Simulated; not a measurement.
# Tm4P3As, r2SCAN: a self-consistent calculation at fixed positions

Program: an electronic-structure code (development build), plane waves with its own PAW datasets. The cell is a crystal's, with a point defect. It was generated, and needn't be a real material.

## Input

Lengths are in Å, energies in eV and positions fractional. Keys for the starting density, mixing and convergence are left out.

```yaml
crystal:
  lattice:
    - [-2.941057, 2.676464, 5.719315]
    - [2.746249, -2.992198, 5.779778]
    - [2.862256, 2.852934, -0.127636]
  atoms:
    - { symbol: Tm, position: [0.956688, 0.000736, 0.936502] }
    - { symbol: Tm, position: [0.967416, 0.513737, 0.528063] }
    - { symbol: Tm, position: [0.490009, 0.97881, 0.557378] }
    - { symbol: Tm, position: [0.534586, 0.448406, 0.008292] }
    - { symbol: P, position: [0.249506, 0.256523, 0.000777] }
    - { symbol: P, position: [0.246844, 0.766147, 0.557041] }
    - { symbol: P, position: [0.725408, 0.244486, 0.502488] }
    - { symbol: As, position: [0.769777, 0.739997, 0.970401] }
kpoints:
  mp_grid: { grid: [3, 3, 5], shift: [0.0, 0.5, 0.5] }
magnetization:
  spin_polarized: false
scf:
  occupations: { method: fermi_dirac }
  lower_state_search: standard
hamiltonian:
  pseudopotentials: { kind: paw }
  xc: r2scan
basis:
  ecutwfc: 500
```

## Result

- Free energy: -58839.2720 eV per cell, -7354.9090 eV per atom (its zero depends on the PAW datasets)
- Energy extrapolated to zero smearing: -58838.6637 eV per cell
- Valence electrons: 122
- k-points at the start of the run: 23
- Spin: not polarised

Electrons near each atom are the smooth valence density's integral over a sphere (radii in Å: Tm 1.40, P 1.39, As 1.40). The spheres may overlap, only waves up to 11 Å⁻¹ are summed, and the values aren't ionic charges.

| Atom | Electrons |
|---|---|
| Tm 1 | 20.93 |
| Tm 2 | 20.91 |
| Tm 3 | 20.89 |
| Tm 4 | 20.91 |
| P 5 | 4.44 |
| P 6 | 4.48 |
| P 7 | 4.80 |
| As 8 | 14.50 |

Long-wave Fourier components of the smooth valence density, as its integral over the cell times exp(-iG·r), in electrons:

| h k l | d, Å | Re | Im |
|---|---|---|---|
| 0 1 0 | 6.627 | 0.52 | 7.35 |
| 1 0 0 | 6.534 | 0.49 | 22.4 |
| 1 1 0 | 5.740 | -9.79 | 2.59 |
| 0 0 1 | 4.035 | 8.93 | 19.1 |
| 1 -1 0 | 4.015 | 6.30 | -11.2 |
| 0 1 -1 | 3.498 | 3.60 | -10.8 |
| 1 0 -1 | 3.495 | 2.81 | 9.29 |
| 1 2 0 | 3.475 | 3.12 | -16.4 |
| 2 1 0 | 3.434 | -4.98 | 0.96 |
| 1 1 -1 | 3.404 | 46.0 | 15.9 |
| 0 1 1 | 3.397 | -4.77 | 10.0 |
| 1 0 1 | 3.375 | -3.34 | 18.0 |
| 0 2 0 | 3.313 | 44.7 | 10.6 |
| 2 0 0 | 3.267 | 43.6 | 12.1 |

This state isn't known to be the ground state.
